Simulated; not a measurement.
# N2InSi, r2SCAN: a self-consistent calculation at fixed positions

Program: an electronic-structure code (development build), plane waves with its own PAW datasets. The cell is a known structure type with other elements put in, then strained and with its atoms displaced. It was generated, and needn't be a real material.

## Input

Lengths are in Å, energies in eV and positions fractional. Keys for the starting density, mixing and convergence are left out.

```yaml
crystal:
  lattice:
    - [0.115971, 2.84422, 2.875181]
    - [2.996267, 0.000637, 2.990516]
    - [2.997258, 2.960545, -0.000353]
  atoms:
    - { symbol: "N", position: [0.246382, 0.228014, 0.231492] }
    - { symbol: "N", position: [0.751373, 0.745762, 0.747054] }
    - { symbol: In, position: [0.972096, 0.984241, 0.036596] }
    - { symbol: Si, position: [0.505037, 0.526493, 0.475661] }
kpoints:
  mp_grid: { grid: [6, 5, 5], shift: [0.0, 0.5, 0.0] }
magnetization:
  spin_polarized: false
scf:
  occupations: { method: fermi_dirac, width: 0.0112 }
  lower_state_search: "off"
hamiltonian:
  pseudopotentials: { kind: paw }
  xc: r2scan
basis:
  ecutwfc: 500
```

## Result

- Free energy: -7014.6645 eV per cell, -1753.6661 eV per atom (its zero depends on the PAW datasets)
- Energy extrapolated to zero smearing: -7014.6641 eV per cell
- Valence electrons: 27
- k-points at the start of the run: 76
- Spin: not polarised

Electrons near each atom are the smooth valence density's integral over a sphere (radii in Å: N 1.02, In 1.40, Si 1.40). The spheres may overlap, only waves up to 11 Å⁻¹ are summed, and the values aren't ionic charges.

| Atom | Electrons |
|---|---|
| N 1 | 4.60 |
| N 2 | 4.58 |
| In 3 | 11.38 |
| Si 4 | 2.93 |

Long-wave Fourier components of the smooth valence density, as its integral over the cell times exp(-iG·r), in electrons:

| h k l | d, Å | Re | Im |
|---|---|---|---|
| 0 0 1 | 3.421 | 7.14 | -2.09 |
| 1 1 1 | 3.419 | 6.09 | 0.28 |
| 0 1 0 | 3.418 | 7.38 | 1.07 |
| 1 0 0 | 3.243 | 6.80 | 1.43 |
| 0 1 1 | 2.935 | 1.61 | -1.97 |
| 1 1 0 | 2.929 | 1.28 | 1.23 |
| 1 0 1 | 2.898 | 1.53 | -0.79 |
| 1 2 1 | 2.117 | 9.44 | 1.76 |
| 1 1 2 | 2.106 | 9.37 | 0.02 |
| 0 1 -1 | 2.104 | 9.31 | 1.70 |
| 1 0 -1 | 2.033 | 8.65 | 1.68 |
| 1 -1 0 | 2.021 | 8.96 | 0.06 |
| 2 1 1 | 2.020 | 8.71 | 1.72 |
| 1 2 2 | 1.802 | 4.87 | -0.14 |

This state isn't known to be the ground state.
